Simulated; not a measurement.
# Rh4Sb4, a composed functional: a self-consistent calculation at fixed positions

Program: an electronic-structure code (development build), plane waves with its own PAW datasets. The cell is a known structure type with other elements put in, then strained and with its atoms displaced. It was generated, and needn't be a real material.

## Input

Lengths are in Å, energies in eV and positions fractional. Keys for the starting density, mixing and convergence are left out.

```yaml
crystal:
  lattice:
    - [6.051674, -0.074164, 0.041856]
    - [-0.047243, 3.894328, 0.025266]
    - [0.044686, 0.042345, 6.377787]
  atoms:
    - { symbol: Rh, position: [0.051442, 0.260193, 0.221597] }
    - { symbol: Rh, position: [0.465054, 0.761805, 0.70704] }
    - { symbol: Rh, position: [0.532434, 0.270387, 0.290074] }
    - { symbol: Rh, position: [0.935433, 0.742396, 0.79576] }
    - { symbol: Sb, position: [0.207377, 0.234671, 0.579556] }
    - { symbol: Sb, position: [0.32478, 0.758427, 0.088434] }
    - { symbol: Sb, position: [0.703141, 0.256141, 0.909899] }
    - { symbol: Sb, position: [0.787656, 0.767299, 0.430218] }
kpoints:
  mp_grid: { grid: [2, 3, 2], shift: [0, 0, 0] }
magnetization:
  spin_polarized: false
scf:
  occupations: { method: fermi_dirac, width: 0.0521 }
hamiltonian:
  pseudopotentials: { kind: paw }
  xc: { preset: r2scan0, exx: 0.116 }
basis:
  ecutwfc: 500
```

## Result

The hybrid ran on the mesh above. Its free energy and density were then corrected to a 3×5×3 mesh, by adding the change that an r2SCAN run showed between the two meshes.

- Free energy: -51657.8790 eV per cell, -6457.2349 eV per atom (its zero depends on the PAW datasets)
- Valence electrons: 128
- k-points at the start of the run: 8
- Spin: not polarised

Electrons near each atom are the smooth valence density's integral over a sphere (radii in Å: Rh 1.40, Sb 1.40). The spheres may overlap, only waves up to 11 Å⁻¹ are summed, and the values aren't ionic charges.

| Atom | Electrons |
|---|---|
| Rh 1 | 16.41 |
| Rh 2 | 16.54 |
| Rh 3 | 16.53 |
| Rh 4 | 16.53 |
| Sb 5 | 13.28 |
| Sb 6 | 13.26 |
| Sb 7 | 13.34 |
| Sb 8 | 13.28 |

Long-wave Fourier components of the smooth valence density, as its integral over the cell times exp(-iG·r), in electrons:

| h k l | d, Å | Re | Im |
|---|---|---|---|
| 0 0 1 | 6.377 | -2.01 | 0.36 |
| 1 0 0 | 6.050 | -4.43 | 1.86 |
| 1 0 1 | 4.420 | -4.68 | 1.70 |
| 1 0 -1 | 4.358 | 5.59 | 0.42 |
| 0 1 0 | 3.893 | 0.20 | 0.07 |
| 0 1 1 | 3.343 | -28.1 | 2.85 |
| 1 -1 0 | 3.311 | 3.96 | 1.04 |
| 0 1 -1 | 3.303 | 24.3 | -1.19 |
| 1 1 0 | 3.238 | -4.40 | -3.30 |
| 0 0 2 | 3.188 | -20.8 | 1.27 |
| 2 0 0 | 3.025 | 7.59 | 3.44 |
| 1 -1 -1 | 2.943 | -28.2 | 0.30 |
| 1 -1 1 | 2.934 | -24.6 | -1.85 |
| 1 1 1 | 2.909 | 24.8 | -2.79 |

This state isn't known to be the ground state.
